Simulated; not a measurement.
# AsSc, PBE: a self-consistent calculation at fixed positions

Program: an electronic-structure code (development build), plane waves with its own PAW datasets. The cell is a known structure type with other elements put in, at an estimated volume. It was generated, and needn't be a real material.

## Input

Lengths are in Å, energies in eV and positions fractional. Keys for the starting density, mixing and convergence are left out.

```yaml
crystal:
  lattice:
    - [0.0, 2.703474, 2.703474]
    - [2.703474, 0.0, 2.703474]
    - [2.703474, 2.703474, 0.0]
  atoms:
    - { symbol: As, position: [0.5, 0.5, 0.5] }
    - { symbol: Sc, position: [0.0, 0.0, 0.0] }
kpoints:
  mp_grid: { grid: [6, 6, 6], shift: [0.0, 0.0, 0.0] }
magnetization:
  spin_polarized: false
scf:
  occupations: { method: fermi_dirac, width: 0.0296 }
  lower_state_search: "off"
hamiltonian:
  pseudopotentials: { kind: paw }
  xc: pbe
basis:
  ecutwfc: 420
```

## Result

- Free energy: -6994.6814 eV per cell, -3497.3407 eV per atom (its zero depends on the PAW datasets)
- Energy extrapolated to zero smearing: -6994.6798 eV per cell
- Valence electrons: 26
- k-points at the start of the run: 16
- Spin: not polarised

Electrons near each atom are the smooth valence density's integral over a sphere (radii in Å: As 1.40, Sc 1.40). The spheres may overlap, only waves up to 11 Å⁻¹ are summed, and the values aren't ionic charges.

| Atom | Electrons |
|---|---|
| As 1 | 14.33 |
| Sc 2 | 9.64 |

Long-wave Fourier components of the smooth valence density, as its integral over the cell times exp(-iG·r), in electrons:

| h k l | d, Å | Re | Im |
|---|---|---|---|
| 0 0 1 | 3.122 | -3.88 | 0.00 |
| 0 1 0 | 3.122 | -3.88 | 0.00 |
| 1 0 0 | 3.122 | -3.88 | 0.00 |
| 1 1 1 | 3.122 | -3.88 | 0.00 |
| 0 1 1 | 2.704 | 15.1 | 0.00 |
| 1 0 1 | 2.704 | 15.1 | 0.00 |
| 1 1 0 | 2.704 | 15.1 | 0.00 |
| 1 2 1 | 1.912 | 10.6 | 0.00 |
| 2 1 1 | 1.912 | 10.6 | 0.00 |
| 0 1 -1 | 1.912 | 10.6 | 0.00 |
| 1 0 -1 | 1.912 | 10.6 | 0.00 |
| 1 1 2 | 1.912 | 10.6 | 0.00 |
| 1 -1 0 | 1.912 | 10.6 | 0.00 |
| 0 1 2 | 1.630 | -2.70 | 0.00 |

This state isn't known to be the ground state.
